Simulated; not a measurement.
# NiGe2O2H5, PBE: a self-consistent calculation at fixed positions

Program: an electronic-structure code (development build), plane waves with its own PAW datasets. The cell is a known structure type with other elements put in, then strained and with its atoms displaced. It was generated, and needn't be a real material.

## Input

Lengths are in Å, energies in eV and positions fractional. Keys for the starting density, mixing and convergence are left out.

```yaml
crystal:
  lattice:
    - [0.771505, 3.298103, 2.780185]
    - [2.547045, -3.477738, 2.791768]
    - [3.379136, 3.484488, -2.787121]
  atoms:
    - { symbol: Ni, position: [0.445135, 0.024407, 0.933684] }
    - { symbol: Ge, position: [0.894618, 0.751383, 0.418117] }
    - { symbol: Ge, position: [0.607239, 0.738556, 0.694751] }
    - { symbol: O, position: [0.918272, 0.5401, 0.135405] }
    - { symbol: O, position: [0.077003, 0.004277, 0.486011] }
    - { symbol: H, position: [0.432021, 0.566358, 0.60487] }
    - { symbol: H, position: [0.770098, 0.609507, 0.801356] }
    - { symbol: H, position: [0.32682, 0.999573, 0.13299] }
    - { symbol: H, position: [0.299426, 0.102837, 0.850332] }
    - { symbol: H, position: [0.665654, 0.206972, 0.983738] }
kpoints:
  mp_grid: { grid: [4, 4, 4], shift: [0.5, 0.0, 0.0] }
magnetization:
  spin_polarized: false
scf:
  occupations: { method: methfessel_paxton, width: 0.1003 }
  lower_state_search: "off"
hamiltonian:
  pseudopotentials: { kind: paw }
  xc: pbe
basis:
  ecutwfc: 420
```

## Result

- Free energy: -15613.7760 eV per cell, -1561.3776 eV per atom (its zero depends on the PAW datasets)
- Energy extrapolated to zero smearing: -15613.7755 eV per cell
- Valence electrons: 63
- k-points at the start of the run: 32
- Spin: not polarised

Electrons near each atom are the smooth valence density's integral over a sphere (radii in Å: Ni 1.38, Ge 1.40, O 0.95, H 0.66). The spheres may overlap, only waves up to 11 Å⁻¹ are summed, and the values aren't ionic charges.

| Atom | Electrons |
|---|---|
| Ni 1 | 20.86 |
| Ge 2 | 17.52 |
| Ge 3 | 18.10 |
| O 4 | 5.86 |
| O 5 | 5.99 |
| H 6 | 1.02 |
| H 7 | 0.76 |
| H 8 | 1.03 |
| H 9 | 1.31 |
| H 10 | 0.78 |

Long-wave Fourier components of the smooth valence density, as its integral over the cell times exp(-iG·r), in electrons:

| h k l | d, Å | Re | Im |
|---|---|---|---|
| 0 0 1 | 4.985 | -0.05 | 8.85 |
| 0 1 0 | 4.721 | 15.4 | 21.6 |
| 0 1 -1 | 4.376 | 10.5 | -23.7 |
| 1 0 0 | 4.231 | -6.96 | 8.59 |
| 1 0 1 | 3.715 | -18.7 | -30.0 |
| 1 -1 1 | 3.387 | -38.0 | -1.90 |
| 1 1 0 | 3.195 | -26.1 | -7.70 |
| 1 -1 0 | 3.109 | 1.62 | -13.6 |
| 0 1 1 | 2.911 | 3.21 | -6.68 |
| 1 0 -1 | 2.890 | -17.0 | 11.7 |
| 1 1 -1 | 2.784 | -23.2 | 0.07 |
| 0 1 -2 | 2.672 | 12.6 | -19.3 |
| 1 1 1 | 2.604 | -1.10 | -9.47 |
| 1 -1 2 | 2.570 | 7.00 | -17.2 |

This state isn't known to be the ground state.
